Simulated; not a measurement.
# Pt4F4Ge4, a composed functional: a self-consistent calculation at fixed positions

Program: an electronic-structure code (development build), plane waves with its own PAW datasets. The cell is a known structure type with other elements put in, then strained and with its atoms displaced. It was generated, and needn't be a real material.

## Input

Lengths are in Å, energies in eV and positions fractional. Keys for the starting density, mixing and convergence are left out.

```yaml
crystal:
  lattice:
    - [6.529759, 0.026776, -0.005363]
    - [0.015986, 3.917703, 0.008678]
    - [-0.006174, 0.016732, 7.530842]
  atoms:
    - { symbol: Pt, position: [0.141809, 0.25734, 0.053273] }
    - { symbol: Pt, position: [0.369994, 0.721089, 0.560661] }
    - { symbol: Pt, position: [0.649291, 0.259325, 0.432767] }
    - { symbol: Pt, position: [0.873483, 0.715734, 0.90548] }
    - { symbol: F, position: [0.010178, 0.27346, 0.676582] }
    - { symbol: F, position: [0.493015, 0.743299, 0.17432] }
    - { symbol: F, position: [0.527595, 0.245759, 0.821218] }
    - { symbol: F, position: [0.976104, 0.730292, 0.318067] }
    - { symbol: Ge, position: [0.264718, 0.232725, 0.392733] }
    - { symbol: Ge, position: [0.249637, 0.729326, 0.861853] }
    - { symbol: Ge, position: [0.749268, 0.223366, 0.134789] }
    - { symbol: Ge, position: [0.744961, 0.746899, 0.62387] }
kpoints:
  mp_grid: { grid: [3, 5, 3], shift: [0.0, 0.5, 0.5] }
magnetization:
  spin_polarized: false
scf:
  occupations: { method: fermi_dirac }
  lower_state_search: "off"
hamiltonian:
  pseudopotentials: { kind: paw }
  xc: { exchange: r2scan, correlation: pbesol }
basis:
  ecutwfc: 500
```

## Result

- Free energy: -70675.0904 eV per cell, -5889.5909 eV per atom (its zero depends on the PAW datasets)
- Energy extrapolated to zero smearing: -70675.0302 eV per cell
- Valence electrons: 156
- k-points at the start of the run: 23
- Spin: not polarised

Electrons near each atom are the smooth valence density's integral over a sphere (radii in Å: Pt 1.40, F 0.96, Ge 1.40). The spheres may overlap, only waves up to 11 Å⁻¹ are summed, and the values aren't ionic charges.

| Atom | Electrons |
|---|---|
| Pt 1 | 16.97 |
| Pt 2 | 17.19 |
| Pt 3 | 17.15 |
| Pt 4 | 17.05 |
| F 5 | 6.66 |
| F 6 | 6.65 |
| F 7 | 6.65 |
| F 8 | 6.65 |
| Ge 9 | 12.90 |
| Ge 10 | 12.96 |
| Ge 11 | 12.74 |
| Ge 12 | 13.10 |

Long-wave Fourier components of the smooth valence density, as its integral over the cell times exp(-iG·r), in electrons:

| h k l | d, Å | Re | Im |
|---|---|---|---|
| 0 0 1 | 7.531 | -3.28 | 4.36 |
| 1 0 0 | 6.530 | -0.71 | 1.66 |
| 1 0 -1 | 4.938 | 23.1 | -4.89 |
| 1 0 1 | 4.929 | 25.9 | 1.12 |
| 0 1 0 | 3.918 | -6.97 | -0.31 |
| 0 0 2 | 3.765 | 17.3 | 4.02 |
| 0 1 1 | 3.482 | -28.0 | -5.49 |
| 0 1 -1 | 3.469 | 28.3 | 3.82 |
| 1 1 0 | 3.372 | -1.33 | 1.63 |
| 1 -1 0 | 3.347 | -2.29 | 1.06 |
| 2 0 0 | 3.265 | -24.6 | 1.35 |
| 1 0 -2 | 3.264 | -13.2 | -9.31 |
| 1 0 2 | 3.260 | 9.07 | -3.50 |
| 1 1 1 | 3.081 | -5.13 | -1.42 |

This state isn't known to be the ground state.
